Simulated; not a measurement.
# Na4Ag2As2, PBE: a self-consistent calculation at fixed positions

Program: an electronic-structure code (development build), plane waves with its own PAW datasets. The cell is disordered. It was generated, and needn't be a real material.

## Input

Lengths are in Å, energies in eV and positions fractional. Keys for the starting density, mixing and convergence are left out.

```yaml
crystal:
  lattice:
    - [5.815035, -0.243796, -0.950844]
    - [-0.226429, 5.124681, -0.275786]
    - [-0.169005, -2.029681, 6.410219]
  atoms:
    - { symbol: Na, position: [0.243198, 0.403268, 0.134812] }
    - { symbol: Na, position: [0.827514, 0.375149, 0.352335] }
    - { symbol: Na, position: [0.227596, 0.040604, 0.412921] }
    - { symbol: Na, position: [0.144395, 0.766251, 0.859152] }
    - { symbol: Ag, position: [0.56717, 0.349306, 0.838651] }
    - { symbol: Ag, position: [0.504476, 0.69551, 0.594925] }
    - { symbol: As, position: [0.879188, 0.060046, 0.650837] }
    - { symbol: As, position: [0.613221, 0.81607, 0.191185] }
kpoints:
  mp_grid: { grid: [3, 4, 3], shift: [0.0, 0.5, 0.0] }
magnetization:
  spin_polarized: false
scf:
  occupations: { method: fermi_dirac }
  lower_state_search: "off"
hamiltonian:
  pseudopotentials: { kind: paw }
  xc: pbe
basis:
  ecutwfc: 420
```

## Result

- Free energy: -30839.3254 eV per cell, -3854.9157 eV per atom (its zero depends on the PAW datasets)
- Energy extrapolated to zero smearing: -30839.2881 eV per cell
- Valence electrons: 104
- k-points at the start of the run: 18
- Spin: not polarised

Electrons near each atom are the smooth valence density's integral over a sphere (radii in Å: Na 1.40, Ag 1.40, As 1.40). The spheres may overlap, only waves up to 11 Å⁻¹ are summed, and the values aren't ionic charges.

| Atom | Electrons |
|---|---|
| Na 1 | 8.35 |
| Na 2 | 8.33 |
| Na 3 | 8.36 |
| Na 4 | 8.30 |
| Ag 5 | 18.02 |
| Ag 6 | 18.01 |
| As 7 | 13.94 |
| As 8 | 13.86 |

Long-wave Fourier components of the smooth valence density, as the integral over the cell of the density times exp(-iG·r), in electrons:

| h k l | d, Å | Re | Im |
|---|---|---|---|
| 0 0 1 | 6.162 | -9.47 | 12.0 |
| 1 0 0 | 5.754 | -22.6 | 10.1 |
| 0 1 0 | 4.759 | -1.39 | 4.89 |
| 1 0 -1 | 4.719 | 1.47 | -0.53 |
| 0 1 -1 | 4.700 | -14.7 | -5.15 |
| 1 -1 0 | 3.961 | 11.2 | 13.4 |
| 1 0 1 | 3.830 | -7.25 | -9.47 |
| 1 1 -1 | 3.665 | 7.67 | -10.5 |
| 1 -1 1 | 3.616 | 5.99 | -9.26 |
| 1 1 0 | 3.430 | 19.5 | -11.1 |
| 0 1 1 | 3.232 | -9.22 | -4.13 |
| 0 1 -2 | 3.178 | -19.1 | 10.4 |
| 1 -1 -1 | 3.106 | -11.6 | -14.2 |
| 0 0 2 | 3.081 | -12.7 | -4.71 |

This state isn't known to be the ground state.
